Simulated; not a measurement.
# GeBaP2O8, a composed functional: a self-consistent calculation at fixed positions

Program: an electronic-structure code (development build), plane waves with its own PAW datasets. The cell matches entry 1563126 of the Crystallography Open Database, at 0.988 times its volume per atom.

## Input

Lengths are in Å, energies in eV and positions fractional. Keys for the starting density, mixing and convergence are left out.

```yaml
crystal:
  lattice:
    - [3.967243, 2.527461, 0.0]
    - [3.967243, -2.527461, 0.0]
    - [0.663473, 0.0, -7.654319]
  atoms:
    - { symbol: Ge, position: [0.0, 0.0, 0.0] }
    - { symbol: Ba, position: [0.0, 0.0, 0.5] }
    - { symbol: P, position: [0.36962, 0.36962, 0.80495] }
    - { symbol: P, position: [0.63038, 0.63038, 0.19505] }
    - { symbol: O, position: [0.2314, 0.2314, 0.9527] }
    - { symbol: O, position: [0.7686, 0.7686, 0.0473] }
    - { symbol: O, position: [0.3175, 0.3175, 0.6172] }
    - { symbol: O, position: [0.6825, 0.6825, 0.3828] }
    - { symbol: O, position: [0.7288, 0.2294, 0.826] }
    - { symbol: O, position: [0.7706, 0.2712, 0.174] }
    - { symbol: O, position: [0.2712, 0.7706, 0.174] }
    - { symbol: O, position: [0.2294, 0.7288, 0.826] }
kpoints:
  mp_grid: { grid: [4, 4, 3], shift: [0.0, 0.0, 0.0] }
magnetization:
  spin_polarized: false
scf:
  occupations: { method: fermi_dirac }
  lower_state_search: "off"
hamiltonian:
  pseudopotentials: { kind: paw }
  xc: { exchange: r2scan, correlation: pbe }
basis:
  ecutwfc: 500
```

## Result

- Free energy: -16344.0637 eV per cell, -1362.0053 eV per atom (its zero depends on the PAW datasets)
- Energy extrapolated to zero smearing: -16344.0637 eV per cell
- Valence electrons: 82
- k-points at the start of the run: 17
- Spin: not polarised

Electrons near each atom are the smooth valence density's integral over a sphere (radii in Å: Ge 1.40, Ba 1.40, P 1.39, O 0.95). The spheres may overlap, only waves up to 11 Å⁻¹ are summed, and the values aren't ionic charges.

| Atom | Electrons |
|---|---|
| Ge 1 | 14.74 |
| Ba 2 | 7.32 |
| P 3 | 9.84 |
| P 4 | 9.84 |
| O 5 | 6.05 |
| O 6 | 6.05 |
| O 7 | 5.92 |
| O 8 | 5.92 |
| O 9 | 6.02 |
| O 10 | 6.02 |
| O 11 | 6.02 |
| O 12 | 6.02 |

Long-wave Fourier components of the smooth valence density, as its integral over the cell times exp(-iG·r), in electrons:

| h k l | d, Å | Re | Im |
|---|---|---|---|
| 0 0 1 | 7.654 | 20.5 | 0.00 |
| 1 0 0 | 4.259 | 9.76 | 0.00 |
| 0 1 0 | 4.259 | 9.76 | 0.00 |
| 1 1 0 | 3.952 | 18.4 | 0.00 |
| 0 0 2 | 3.827 | 9.63 | 0.00 |
| 1 0 1 | 3.797 | 21.2 | 0.00 |
| 0 1 1 | 3.797 | 21.2 | 0.00 |
| 0 1 -1 | 3.650 | -3.18 | 0.00 |
| 1 0 -1 | 3.650 | -3.18 | 0.00 |
| 1 1 1 | 3.642 | -2.95 | 0.00 |
| 1 1 -1 | 3.394 | 22.2 | 0.00 |
| 0 1 2 | 2.915 | 12.5 | 0.00 |
| 1 0 2 | 2.915 | 12.5 | 0.00 |
| 1 1 2 | 2.876 | -2.71 | 0.00 |

This state isn't known to be the ground state.
